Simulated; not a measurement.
# Cs2TeBr6, a composed functional: a self-consistent calculation at fixed positions

Program: an electronic-structure code (development build), plane waves with its own PAW datasets. The cell is a known structure type with other elements put in, at an estimated volume, with no exact symmetry. It was generated, and needn't be a real material.

## Input

Lengths are in Å, energies in eV and positions fractional. Keys for the starting density, mixing and convergence are left out.

```yaml
crystal:
  lattice:
    - [-0.0067616, 5.47794968, 5.47831661]
    - [5.42353996, 0.01890408, 5.45265093]
    - [5.40197243, 5.43071547, 0.04047161]
  atoms:
    - { symbol: Cs, position: [0.243261, 0.26131, 0.248658] }
    - { symbol: Cs, position: [0.748486, 0.748293, 0.751185] }
    - { symbol: Te, position: [0.99363, 0.002926, 0.002977] }
    - { symbol: Br, position: [0.756772, 0.247991, 0.235405] }
    - { symbol: Br, position: [0.240094, 0.763392, 0.237892] }
    - { symbol: Br, position: [0.245351, 0.760089, 0.761815] }
    - { symbol: Br, position: [0.771946, 0.23375, 0.760296] }
    - { symbol: Br, position: [0.250322, 0.238337, 0.754471] }
    - { symbol: Br, position: [0.76175, 0.755034, 0.241527] }
kpoints:
  mp_grid: { grid: [3, 3, 3], shift: [0.5, 0.5, 0.5] }
magnetization:
  spin_polarized: false
scf:
  occupations: { method: fermi_dirac }
  lower_state_search: "off"
hamiltonian:
  pseudopotentials: { kind: paw }
  xc: { exchange: { rpw86: 0.89, rpbe: 0.11 }, correlation: pbesol }
basis:
  ecutwfc: 420
```

## Result

- Free energy: -35436.1501 eV per cell, -3937.3500 eV per atom (its zero depends on the PAW datasets)
- Energy extrapolated to zero smearing: -35436.1501 eV per cell
- Valence electrons: 76
- k-points at the start of the run: 14
- Spin: not polarised

Electrons near each atom are the smooth valence density's integral over a sphere (radii in Å: Cs 1.40, Te 1.40, Br 1.40). The spheres may overlap, only waves up to 11 Å⁻¹ are summed, and the values aren't ionic charges.

| Atom | Electrons |
|---|---|
| Cs 1 | 6.66 |
| Cs 2 | 6.66 |
| Te 3 | 14.03 |
| Br 4 | 6.10 |
| Br 5 | 6.10 |
| Br 6 | 6.09 |
| Br 7 | 6.13 |
| Br 8 | 6.07 |
| Br 9 | 6.09 |

Long-wave Fourier components of the smooth valence density, as the integral over the cell of the density times exp(-iG·r), in electrons:

| h k l | d, Å | Re | Im |
|---|---|---|---|
| 1 0 0 | 6.307 | 15.8 | 0.40 |
| 1 1 1 | 6.296 | 16.2 | -0.05 |
| 0 1 0 | 6.267 | 15.2 | -0.19 |
| 0 0 1 | 6.234 | 15.9 | -0.22 |
| 1 1 0 | 5.445 | 11.5 | -0.14 |
| 1 0 1 | 5.444 | 11.6 | 0.04 |
| 0 1 1 | 5.416 | 11.5 | 0.57 |
| 2 1 1 | 3.874 | 11.8 | 1.28 |
| 1 -1 0 | 3.850 | 11.7 | 0.89 |
| 1 2 1 | 3.845 | 11.6 | -0.32 |
| 1 0 -1 | 3.835 | 11.6 | 1.06 |
| 1 1 2 | 3.830 | 11.7 | 0.12 |
| 0 1 -1 | 3.827 | 11.6 | -0.64 |
| 2 0 1 | 3.296 | 7.96 | 0.71 |

This state isn't known to be the ground state.
